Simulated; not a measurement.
# Pt3Sc, r2SCAN: a self-consistent calculation at fixed positions

Program: an electronic-structure code (development build), plane waves with its own PAW datasets. The cell is a known structure type with other elements put in, at an estimated volume. It was generated, and needn't be a real material.

## Input

Lengths are in Å, energies in eV and positions fractional. Keys for the starting density, mixing and convergence are left out.

```yaml
crystal:
  lattice:
    - [4.038679, 0.0, 0.0]
    - [0.0, 4.038679, 0.0]
    - [0.0, 0.0, 4.038679]
  atoms:
    - { symbol: Pt, position: [0.0, 0.5, 0.5] }
    - { symbol: Pt, position: [0.5, 0.0, 0.5] }
    - { symbol: Pt, position: [0.5, 0.5, 0.0] }
    - { symbol: Sc, position: [0.0, 0.0, 0.0] }
kpoints:
  mp_grid: { grid: [5, 5, 5], shift: [0.0, 0.0, 0.0] }
magnetization:
  spin_polarized: false
scf:
  occupations: { method: gaussian, width: 0.0161 }
  lower_state_search: "off"
hamiltonian:
  pseudopotentials: { kind: paw }
  xc: r2scan
basis:
  ecutwfc: 500
```

## Result

- Free energy: -39755.4019 eV per cell, -9938.8505 eV per atom (its zero depends on the PAW datasets)
- Energy extrapolated to zero smearing: -39755.4016 eV per cell
- Valence electrons: 65
- k-points at the start of the run: 10
- Spin: not polarised

Electrons near each atom are the smooth valence density's integral over a sphere (radii in Å: Pt 1.40, Sc 1.40). The spheres may overlap, only waves up to 11 Å⁻¹ are summed, and the values aren't ionic charges.

| Atom | Electrons |
|---|---|
| Pt 1 | 17.05 |
| Pt 2 | 17.05 |
| Pt 3 | 17.05 |
| Sc 4 | 9.65 |

Long-wave Fourier components of the smooth valence density, as its integral over the cell times exp(-iG·r), in electrons:

| h k l | d, Å | Re | Im |
|---|---|---|---|
| 0 0 1 | 4.039 | -5.72 | 0.00 |
| 0 1 0 | 4.039 | -5.72 | 0.00 |
| 1 0 0 | 4.039 | -5.72 | 0.00 |
| 0 1 1 | 2.856 | -4.39 | 0.00 |
| 0 1 -1 | 2.856 | -4.39 | 0.00 |
| 1 0 1 | 2.856 | -4.39 | 0.00 |
| 1 0 -1 | 2.856 | -4.39 | 0.00 |
| 1 1 0 | 2.856 | -4.39 | 0.00 |
| 1 -1 0 | 2.856 | -4.39 | 0.00 |
| 1 1 1 | 2.332 | 29.2 | 0.00 |
| 1 1 -1 | 2.332 | 29.2 | 0.00 |
| 1 -1 1 | 2.332 | 29.2 | 0.00 |
| 1 -1 -1 | 2.332 | 29.2 | 0.00 |
| 0 0 2 | 2.019 | 23.5 | 0.00 |

This state isn't known to be the ground state.
